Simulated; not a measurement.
# Ca4H8, PBE: a self-consistent calculation at fixed positions

Program: an electronic-structure code (development build), plane waves with its own PAW datasets. The cell is strained, with displaced atoms. It was generated, and needn't be a real material.

## Input

Lengths are in Å, energies in eV and positions fractional. Keys for the starting density, mixing and convergence are left out.

```yaml
crystal:
  lattice:
    - [5.855116, 0.304719, 0.004821]
    - [0.183875, 3.611762, -0.001935]
    - [0.005519, -0.00367, 6.828993]
  atoms:
    - { symbol: Ca, position: [0.277247, 0.27459, 0.388263] }
    - { symbol: Ca, position: [0.247778, 0.731543, 0.889775] }
    - { symbol: Ca, position: [0.759061, 0.222334, 0.107001] }
    - { symbol: Ca, position: [0.742583, 0.70526, 0.60559] }
    - { symbol: H, position: [0.139159, 0.257233, 0.090196] }
    - { symbol: H, position: [0.360345, 0.773348, 0.582538] }
    - { symbol: H, position: [0.645254, 0.241891, 0.42898] }
    - { symbol: H, position: [0.858937, 0.75187, 0.924676] }
    - { symbol: H, position: [0.017402, 0.245543, 0.664872] }
    - { symbol: H, position: [0.475094, 0.732469, 0.174005] }
    - { symbol: H, position: [0.53362, 0.249529, 0.831861] }
    - { symbol: H, position: [0.946433, 0.753814, 0.32511] }
kpoints:
  mp_grid: { grid: [3, 5, 3], shift: [0.0, 0.0, 0.0] }
magnetization:
  spin_polarized: false
scf:
  occupations: { method: fermi_dirac }
  lower_state_search: "off"
hamiltonian:
  pseudopotentials: { kind: paw }
  xc: pbe
basis:
  ecutwfc: 420
```

## Result

- Free energy: -7400.8069 eV per cell, -616.7339 eV per atom (its zero depends on the PAW datasets)
- Energy extrapolated to zero smearing: -7400.8069 eV per cell
- Valence electrons: 48
- k-points at the start of the run: 23
- Spin: not polarised

Electrons near each atom are the smooth valence density's integral over a sphere (radii in Å: Ca 1.40, H 0.66). The spheres may overlap, only waves up to 11 Å⁻¹ are summed, and the values aren't ionic charges.

| Atom | Electrons |
|---|---|
| Ca 1 | 8.47 |
| Ca 2 | 8.45 |
| Ca 3 | 8.48 |
| Ca 4 | 8.50 |
| H 5 | 0.68 |
| H 6 | 0.69 |
| H 7 | 0.69 |
| H 8 | 0.68 |
| H 9 | 0.63 |
| H 10 | 0.64 |
| H 11 | 0.64 |
| H 12 | 0.63 |

Long-wave Fourier components of the smooth valence density, as the integral over the cell of the density times exp(-iG·r), in electrons:

| h k l | d, Å | Re | Im |
|---|---|---|---|
| 0 0 1 | 6.829 | -0.05 | -0.20 |
| 1 0 0 | 5.832 | -1.18 | 0.44 |
| 1 0 1 | 4.439 | 2.10 | 0.08 |
| 1 0 -1 | 4.431 | 1.92 | -0.56 |
| 0 1 0 | 3.597 | -2.34 | -0.14 |
| 0 0 2 | 3.414 | 5.20 | -0.04 |
| 1 1 0 | 3.213 | 0.49 | 1.39 |
| 0 1 -1 | 3.184 | 15.4 | 1.38 |
| 0 1 1 | 3.181 | -11.3 | -1.30 |
| 1 0 2 | 2.949 | 18.8 | -0.31 |
| 1 0 -2 | 2.944 | -19.1 | 1.73 |
| 1 -1 0 | 2.930 | 0.10 | 0.49 |
| 2 0 0 | 2.916 | -19.5 | 2.06 |
| 1 1 -1 | 2.907 | 12.5 | 0.88 |

This state isn't known to be the ground state.
